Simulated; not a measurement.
# V2CdSiTe4, PBE: a self-consistent calculation at fixed positions

Program: an electronic-structure code (development build), plane waves with its own PAW datasets. The cell is a known structure type with other elements put in, then strained and with its atoms displaced. It was generated, and needn't be a real material.

## Input

Lengths are in Å, energies in eV and positions fractional. Keys for the starting density, mixing and convergence are left out.

```yaml
crystal:
  lattice:
    - [-3.946305, 3.95206, 3.359901]
    - [4.167139, -3.884733, 3.5391]
    - [3.93201, 3.870438, -3.281306]
  atoms:
    - { symbol: V, position: [0.454122, 0.972449, 0.440555] }
    - { symbol: V, position: [0.065904, 0.543747, 0.569551] }
    - { symbol: Cd, position: [0.46711, 0.542261, 0.047408] }
    - { symbol: Si, position: [0.911333, 0.95264, 0.938435] }
    - { symbol: Te, position: [0.372113, 0.355837, 0.339452] }
    - { symbol: Te, position: [0.553029, 0.940591, 0.919321] }
    - { symbol: Te, position: [0.003478, 0.030028, 0.553835] }
    - { symbol: Te, position: [0.871089, 0.550295, 0.994557] }
kpoints:
  mp_grid: { grid: [4, 4, 3], shift: [0.5, 0.5, 0.0] }
magnetization:
  spin_polarized: false
scf:
  occupations: { method: fermi_dirac }
  lower_state_search: "off"
hamiltonian:
  pseudopotentials: { kind: paw }
  xc: pbe
basis:
  ecutwfc: 420
```

## Result

- Free energy: -42629.0692 eV per cell, -5328.6336 eV per atom (its zero depends on the PAW datasets)
- Energy extrapolated to zero smearing: -42628.8029 eV per cell
- Valence electrons: 114
- k-points at the start of the run: 24
- Spin: not polarised

Electrons near each atom are the smooth valence density's integral over a sphere (radii in Å: V 1.40, Cd 1.40, Si 1.40, Te 1.40). The spheres may overlap, only waves up to 11 Å⁻¹ are summed, and the values aren't ionic charges.

| Atom | Electrons |
|---|---|
| V 1 | 11.55 |
| V 2 | 11.57 |
| Cd 3 | 18.86 |
| Si 4 | 3.33 |
| Te 5 | 14.11 |
| Te 6 | 14.30 |
| Te 7 | 14.00 |
| Te 8 | 14.07 |

Long-wave Fourier components of the smooth valence density, as its integral over the cell times exp(-iG·r), in electrons:

| h k l | d, Å | Re | Im |
|---|---|---|---|
| 1 -1 0 | 5.635 | 6.78 | 6.42 |
| 0 0 1 | 5.609 | 4.14 | -3.36 |
| 0 1 0 | 5.417 | -9.42 | 6.29 |
| 1 0 0 | 5.221 | -14.5 | -5.69 |
| 0 1 -1 | 5.119 | -13.8 | 2.56 |
| 1 0 -1 | 5.086 | -11.5 | 3.05 |
| 1 -1 -1 | 4.043 | 7.50 | 16.4 |
| 1 -1 1 | 3.911 | -0.49 | -12.2 |
| 1 1 -1 | 3.444 | -3.99 | -5.39 |
| 0 1 1 | 3.269 | -27.2 | 23.2 |
| 1 -2 0 | 3.254 | -8.64 | 22.9 |
| 1 0 1 | 3.190 | -26.8 | 32.8 |
| 1 -2 1 | 3.152 | -18.8 | 14.6 |
| 2 -1 -1 | 3.129 | -2.67 | -38.7 |

This state isn't known to be the ground state.
